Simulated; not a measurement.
# Ce2Zn4, r2SCAN: a self-consistent calculation at fixed positions

Program: an electronic-structure code (development build), plane waves with its own PAW datasets. The cell is a known structure type with other elements put in, at an estimated volume. It was generated, and needn't be a real material.

## Input

Lengths are in Å, energies in eV and positions fractional. Keys for the starting density, mixing and convergence are left out.

```yaml
crystal:
  lattice:
    - [4.48689648, 0.0, 3.21400543]
    - [-2.24344875, 3.88576852, 0.0]
    - [4.48689648, 0.0, -3.21400543]
  atoms:
    - { symbol: Ce, position: [0.0, 0.0, 0.0] }
    - { symbol: Ce, position: [0.5, 0.0, 0.5] }
    - { symbol: Zn, position: [0.41665, 0.6667, 0.91665] }
    - { symbol: Zn, position: [0.91665, 0.6667, 0.41665] }
    - { symbol: Zn, position: [0.0833, 0.3333, 0.5833] }
    - { symbol: Zn, position: [0.5833, 0.3333, 0.0833] }
kpoints:
  mp_grid: { grid: [4, 5, 4], shift: [0.0, 0.0, 0.0] }
magnetization:
  spin_polarized: true
scf:
  occupations: { method: fermi_dirac }
hamiltonian:
  pseudopotentials: { kind: paw }
  xc: r2scan
basis:
  ecutwfc: 500
```

## Result

- Free energy: -26483.8836 eV per cell, -4413.9806 eV per atom (its zero depends on the PAW datasets)
- Energy extrapolated to zero smearing: -26483.7681 eV per cell
- Valence electrons: 72
- k-points at the start of the run: 27
- Spin: collinear
- Total spin moment of the cell: about 2.5 μB

Electrons near each atom are the smooth valence density's integral over a sphere (radii in Å: Ce 1.40, Zn 1.40). The spheres may overlap, only waves up to 11 Å⁻¹ are summed, and the values aren't ionic charges. The spin moments are the program's own, from other spheres that don't overlap.

| Atom | Electrons | Spin moment, μB |
|---|---|---|
| Ce 1 | 9.54 | 0.91 |
| Ce 2 | 9.54 | 0.91 |
| Zn 3 | 11.52 | 0.01 |
| Zn 4 | 11.52 | 0.01 |
| Zn 5 | 11.52 | 0.01 |
| Zn 6 | 11.52 | 0.01 |

Long-wave Fourier components of the smooth valence density, as the integral over the cell of the density times exp(-iG·r), in electrons:

| h k l | d, Å | Re | Im |
|---|---|---|---|
| 0 1 0 | 3.886 | -6.07 | 0.00 |
| 1 -1 1 | 3.886 | -6.08 | -0.01 |
| 1 0 1 | 3.886 | -6.09 | -0.01 |
| 1 0 -1 | 3.214 | -25.1 | 0.00 |
| 1 1 -1 | 2.477 | 21.0 | 0.00 |
| 1 -1 -1 | 2.477 | 21.0 | 0.00 |
| 0 1 -2 | 2.477 | 21.0 | 0.00 |
| 2 -1 0 | 2.477 | 21.0 | 0.00 |
| 0 0 2 | 2.477 | 21.0 | 0.00 |
| 2 0 0 | 2.477 | 21.0 | 0.00 |
| 1 -2 1 | 2.243 | 32.4 | 0.01 |
| 1 1 1 | 2.243 | 32.4 | 0.01 |
| 2 -1 2 | 2.243 | 32.3 | 0.02 |
| 0 2 0 | 1.943 | -9.59 | 0.00 |

This state isn't known to be the ground state. An open f shell has many self-consistent states, and a run often ends in a higher one.
